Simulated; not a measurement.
# Cu2O6C2H4, a composed functional: a self-consistent calculation at fixed positions

Program: an electronic-structure code (development build), plane waves with its own PAW datasets. The cell is strained, with displaced atoms. It was generated, and needn't be a real material.

## Input

Lengths are in Å, energies in eV and positions fractional. Keys for the starting density, mixing and convergence are left out.

```yaml
crystal:
  lattice:
    - [3.352726, 0.014911, 0.039767]
    - [0.027186, 5.866881, -0.093005]
    - [-1.439192, -0.117865, 7.456465]
  atoms:
    - { symbol: Cu, position: [0.501669, 0.500671, 0.500466] }
    - { symbol: Cu, position: [0.501663, 0.005783, 0.498584] }
    - { symbol: O, position: [0.109648, 0.748743, 0.439943] }
    - { symbol: O, position: [0.891031, 0.252668, 0.558269] }
    - { symbol: O, position: [0.42071, 0.437215, 0.226423] }
    - { symbol: O, position: [0.57021, 0.940464, 0.772922] }
    - { symbol: O, position: [0.570559, 0.561337, 0.771316] }
    - { symbol: O, position: [0.42964, 0.060145, 0.230079] }
    - { symbol: C, position: [0.412956, 0.253387, 0.153579] }
    - { symbol: C, position: [0.586171, 0.74822, 0.848311] }
    - { symbol: H, position: [0.406337, 0.245029, 0.004111] }
    - { symbol: H, position: [0.606562, 0.748787, 0.99809] }
    - { symbol: H, position: [0.052916, 0.747958, 0.317844] }
    - { symbol: H, position: [0.954029, 0.248185, 0.68468] }
kpoints:
  mp_grid: { grid: [6, 3, 3], shift: [0.5, 0.0, 0.0] }
magnetization:
  spin_polarized: false
scf:
  occupations: { method: fermi_dirac }
  lower_state_search: "off"
hamiltonian:
  pseudopotentials: { kind: paw }
  xc: { exchange: pbe, correlation: pbe }
basis:
  ecutwfc: 420
```

## Result

- Free energy: -17215.9802 eV per cell, -1229.7129 eV per atom (its zero depends on the PAW datasets)
- Energy extrapolated to zero smearing: -17215.8664 eV per cell
- Valence electrons: 86
- k-points at the start of the run: 27
- Spin: not polarised

Electrons near each atom are the smooth valence density's integral over a sphere (radii in Å: Cu 1.40, O 0.95, C 1.06, H 0.66). The spheres may overlap, only waves up to 11 Å⁻¹ are summed, and the values aren't ionic charges.

| Atom | Electrons |
|---|---|
| Cu 1 | 18.72 |
| Cu 2 | 18.66 |
| O 3 | 5.87 |
| O 4 | 5.85 |
| O 5 | 6.05 |
| O 6 | 5.90 |
| O 7 | 6.00 |
| O 8 | 5.90 |
| C 9 | 5.73 |
| C 10 | 5.63 |
| H 11 | 0.82 |
| H 12 | 0.83 |
| H 13 | 1.21 |
| H 14 | 1.11 |

Long-wave Fourier components of the smooth valence density, as its integral over the cell times exp(-iG·r), in electrons:

| h k l | d, Å | Re | Im |
|---|---|---|---|
| 0 0 1 | 7.470 | -38.3 | -0.20 |
| 0 1 0 | 5.865 | -0.12 | -0.61 |
| 0 1 -1 | 4.684 | 7.64 | 0.79 |
| 0 1 1 | 4.545 | -7.42 | 0.34 |
| 0 0 2 | 3.735 | 18.7 | 0.34 |
| 1 0 0 | 3.300 | -43.7 | 0.07 |
| 1 0 -1 | 3.238 | 29.5 | -0.23 |
| 0 1 -2 | 3.196 | 13.1 | -1.08 |
| 0 1 2 | 3.107 | -13.1 | 0.23 |
| 0 2 0 | 2.932 | 26.3 | -1.08 |
| 1 1 0 | 2.880 | -0.04 | 0.66 |
| 1 -1 0 | 2.872 | -0.26 | -0.31 |
| 1 1 -1 | 2.855 | -19.4 | -0.68 |
| 1 0 1 | 2.838 | 4.89 | -0.28 |

This state isn't known to be the ground state.
